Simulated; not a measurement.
# O7Li2Br2La, PBE: a self-consistent calculation at fixed positions

Program: an electronic-structure code (development build), plane waves with its own PAW datasets. The cell is a known structure type with other elements put in, at an estimated volume. It was generated, and needn't be a real material.

## Input

Lengths are in Å, energies in eV and positions fractional. Keys for the starting density, mixing and convergence are left out.

```yaml
crystal:
  lattice:
    - [0.0, 4.236749, 0.0]
    - [4.236749, 0.0, 0.0]
    - [2.118375, 2.118375, -10.302587]
  atoms:
    - { symbol: O, position: [0.288, 0.288, 0.424] }
    - { symbol: O, position: [0.712, 0.712, 0.576] }
    - { symbol: O, position: [0.5, 0.5, 0.0] }
    - { symbol: Li, position: [0.75, 0.25, 0.5] }
    - { symbol: Li, position: [0.25, 0.75, 0.5] }
    - { symbol: O, position: [0.598, 0.098, 0.804] }
    - { symbol: O, position: [0.098, 0.598, 0.804] }
    - { symbol: O, position: [0.402, 0.902, 0.196] }
    - { symbol: O, position: [0.902, 0.402, 0.196] }
    - { symbol: Br, position: [0.3872, 0.3872, 0.2256] }
    - { symbol: Br, position: [0.6128, 0.6128, 0.7744] }
    - { symbol: La, position: [0.0, 0.0, 0.0] }
kpoints:
  mp_grid: { grid: [4, 4, 2], shift: [0.5, 0.5, 0.0] }
magnetization:
  spin_polarized: false
scf:
  occupations: { method: methfessel_paxton, width: 0.0737 }
  lower_state_search: "off"
hamiltonian:
  pseudopotentials: { kind: paw }
  xc: pbe
basis:
  ecutwfc: 420
```

## Result

- Free energy: -16189.5048 eV per cell, -1349.1254 eV per atom (its zero depends on the PAW datasets)
- Energy extrapolated to zero smearing: -16189.5040 eV per cell
- Valence electrons: 73
- k-points at the start of the run: 12
- Spin: not polarised

Electrons near each atom are the smooth valence density's integral over a sphere (radii in Å: O 0.95, Li 1.40, Br 1.40, La 1.40). The spheres may overlap, only waves up to 11 Å⁻¹ are summed, and the values aren't ionic charges.

| Atom | Electrons |
|---|---|
| O 1 | 5.49 |
| O 2 | 5.49 |
| O 3 | 5.46 |
| Li 4 | 2.60 |
| Li 5 | 2.60 |
| O 6 | 5.47 |
| O 7 | 5.47 |
| O 8 | 5.47 |
| O 9 | 5.47 |
| Br 10 | 6.01 |
| Br 11 | 6.01 |
| La 12 | 7.92 |

Long-wave Fourier components of the smooth valence density, as its integral over the cell times exp(-iG·r), in electrons:

| h k l | d, Å | Re | Im |
|---|---|---|---|
| 0 0 1 | 10.303 | 9.44 | 0.00 |
| 0 0 2 | 5.151 | -2.48 | 0.00 |
| 0 1 0 | 4.150 | -7.69 | 0.00 |
| 0 1 1 | 4.150 | -7.69 | 0.00 |
| 1 0 0 | 4.150 | -7.69 | 0.00 |
| 1 0 1 | 4.150 | -7.69 | 0.00 |
| 0 1 2 | 3.606 | 10.2 | 0.00 |
| 0 1 -1 | 3.606 | 10.2 | 0.00 |
| 1 0 2 | 3.606 | 10.2 | 0.00 |
| 1 0 -1 | 3.606 | 10.2 | 0.00 |
| 0 0 3 | 3.434 | -14.7 | 0.00 |
| 1 1 1 | 2.996 | 0.90 | 0.00 |
| 1 -1 0 | 2.996 | 0.91 | 0.00 |
| 0 1 3 | 2.954 | -4.42 | 0.00 |

This state isn't known to be the ground state.
